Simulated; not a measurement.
# Pb4Y2, a composed functional: a self-consistent calculation at fixed positions

Program: an electronic-structure code (development build), plane waves with its own PAW datasets. The cell is a known structure type with other elements put in, at an estimated volume, with no exact symmetry. It was generated, and needn't be a real material.

## Input

Lengths are in Å, energies in eV and positions fractional. Keys for the starting density, mixing and convergence are left out.

```yaml
crystal:
  lattice:
    - [-2.42564718, 4.02633896, 4.32937918]
    - [5.33695677, 0.00805362, 0.27889034]
    - [2.43852957, 4.20291871, -4.48839846]
  atoms:
    - { symbol: Pb, position: [0.23929, 0.185148, 0.894569] }
    - { symbol: Pb, position: [0.631717, 0.210083, 0.300127] }
    - { symbol: Pb, position: [0.776367, 0.814025, 0.123382] }
    - { symbol: Pb, position: [0.383575, 0.860134, 0.718761] }
    - { symbol: "Y", position: [0.799871, 0.516246, 0.688373] }
    - { symbol: "Y", position: [0.208493, 0.457451, 0.321297] }
kpoints:
  mp_grid: { grid: [3, 4, 3], shift: [0.0, 0.0, 0.0] }
magnetization:
  spin_polarized: false
scf:
  occupations: { method: tetrahedron }
  lower_state_search: "off"
hamiltonian:
  pseudopotentials: { kind: paw }
  xc: { exchange: r2scan, correlation: pbe }
basis:
  ecutwfc: 500
```

## Result

- Free energy: -55395.0686 eV per cell, -9232.5114 eV per atom (its zero depends on the PAW datasets)
- Valence electrons: 78
- k-points at the start of the run: 19
- Spin: not polarised

Electrons near each atom are the smooth valence density's integral over a sphere (radii in Å: Pb 1.40, Y 1.40). The spheres may overlap, only waves up to 11 Å⁻¹ are summed, and the values aren't ionic charges.

| Atom | Electrons |
|---|---|
| Pb 1 | 12.05 |
| Pb 2 | 12.09 |
| Pb 3 | 12.04 |
| Pb 4 | 12.07 |
| Y 5 | 8.64 |
| Y 6 | 8.63 |

Long-wave Fourier components of the smooth valence density, as its integral over the cell times exp(-iG·r), in electrons:

| h k l | d, Å | Re | Im |
|---|---|---|---|
| 0 0 1 | 6.207 | 4.64 | -0.44 |
| 1 0 0 | 5.976 | -8.98 | 0.55 |
| 0 1 0 | 4.807 | 2.80 | -3.40 |
| 1 0 -1 | 4.527 | -10.9 | -0.17 |
| 0 1 1 | 4.476 | 2.67 | 4.76 |
| 1 -1 0 | 4.452 | -1.09 | -4.21 |
| 1 -1 -1 | 4.389 | 9.25 | 3.62 |
| 1 0 1 | 4.112 | 17.5 | -2.56 |
| 0 1 -1 | 3.361 | 13.8 | -1.52 |
| 1 1 0 | 3.295 | -14.5 | -0.92 |
| 1 -1 1 | 3.148 | 23.4 | -3.11 |
| 0 0 2 | 3.103 | -18.4 | 1.80 |
| 1 1 1 | 3.102 | 17.9 | -3.37 |
| 1 -1 -2 | 3.082 | 16.0 | 2.36 |

This state isn't known to be the ground state.
